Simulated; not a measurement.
# Pd6Te4Rb2, PBE with spin-orbit coupling: a self-consistent calculation at fixed positions

Program: an electronic-structure code (development build), plane waves with its own PAW datasets. The cell is a known structure type with other elements put in, at an estimated volume. It was generated, and needn't be a real material.

## Input

Lengths are in Å, energies in eV and positions fractional. Keys for the starting density, mixing and convergence are left out.

```yaml
crystal:
  lattice:
    - [0.0, 4.476023, 0.0]
    - [8.457418, -2.238011, 0.0]
    - [3.646176, 0.0, -8.220312]
  atoms:
    - { symbol: Pd, position: [0.0568, 0.1136, 0.601] }
    - { symbol: Pd, position: [0.9432, 0.8864, 0.399] }
    - { symbol: Te, position: [0.5192, 0.0384, 0.7801] }
    - { symbol: Te, position: [0.4808, 0.9616, 0.2199] }
    - { symbol: Pd, position: [0.5922, 0.1844, 0.3559] }
    - { symbol: Pd, position: [0.4078, 0.8156, 0.6441] }
    - { symbol: Pd, position: [0.6891, 0.3782, 0.5587] }
    - { symbol: Pd, position: [0.3109, 0.6218, 0.4413] }
    - { symbol: Te, position: [0.1993, 0.3986, 0.3029] }
    - { symbol: Te, position: [0.8007, 0.6014, 0.6971] }
    - { symbol: Rb, position: [0.1358, 0.2716, 0.9531] }
    - { symbol: Rb, position: [0.8642, 0.7284, 0.0469] }
kpoints:
  mp_grid: { grid: [4, 3, 3], shift: [0.0, 0.0, 0.0] }
magnetization:
  noncollinear: true
  spin_orbit: true
scf:
  occupations: { method: fermi_dirac, width: 0.0464 }
hamiltonian:
  pseudopotentials: { kind: paw_fr }
  xc: pbe
basis:
  ecutwfc: 420
```

## Result

- Free energy: -76321.0074 eV per cell, -6360.0840 eV per atom (its zero depends on the PAW datasets)
- Energy extrapolated to zero smearing: -76320.9679 eV per cell
- Valence electrons: 190
- k-points at the start of the run: 19
- Spin: spinor wavefunctions, with every site's spin moment under 0.01 μB

Electrons near each atom are the smooth valence density's integral over a sphere (radii in Å: Pd 1.40, Te 1.40, Rb 1.40). The spheres may overlap, only waves up to 11 Å⁻¹ are summed, and the values aren't ionic charges.

| Atom | Electrons |
|---|---|
| Pd 1 | 17.18 |
| Pd 2 | 17.18 |
| Te 3 | 14.17 |
| Te 4 | 14.17 |
| Pd 5 | 17.18 |
| Pd 6 | 17.18 |
| Pd 7 | 17.16 |
| Pd 8 | 17.16 |
| Te 9 | 14.09 |
| Te 10 | 14.09 |
| Rb 11 | 7.48 |
| Rb 12 | 7.48 |

Long-wave Fourier components of the smooth valence density, as its integral over the cell times exp(-iG·r), in electrons:

| h k l | d, Å | Re | Im |
|---|---|---|---|
| 0 0 1 | 8.220 | -68.7 | 0.00 |
| 0 1 0 | 7.731 | 17.4 | 0.00 |
| 0 1 1 | 7.299 | -3.04 | 0.00 |
| 0 1 -1 | 4.752 | 11.2 | 0.00 |
| 0 1 2 | 4.454 | -8.00 | 0.00 |
| 1 0 0 | 4.300 | -16.4 | 0.00 |
| 1 -1 0 | 4.300 | -16.4 | 0.00 |
| 0 2 1 | 4.218 | 19.9 | 0.00 |
| 0 0 2 | 4.110 | -8.42 | 0.00 |
| 1 0 1 | 3.999 | -9.11 | 0.00 |
| 1 -1 -1 | 3.999 | -9.11 | 0.00 |
| 0 2 0 | 3.865 | 2.59 | 0.00 |
| 0 2 2 | 3.650 | -23.6 | 0.00 |
| 1 -1 1 | 3.645 | 14.8 | 0.00 |

This state isn't known to be the ground state.
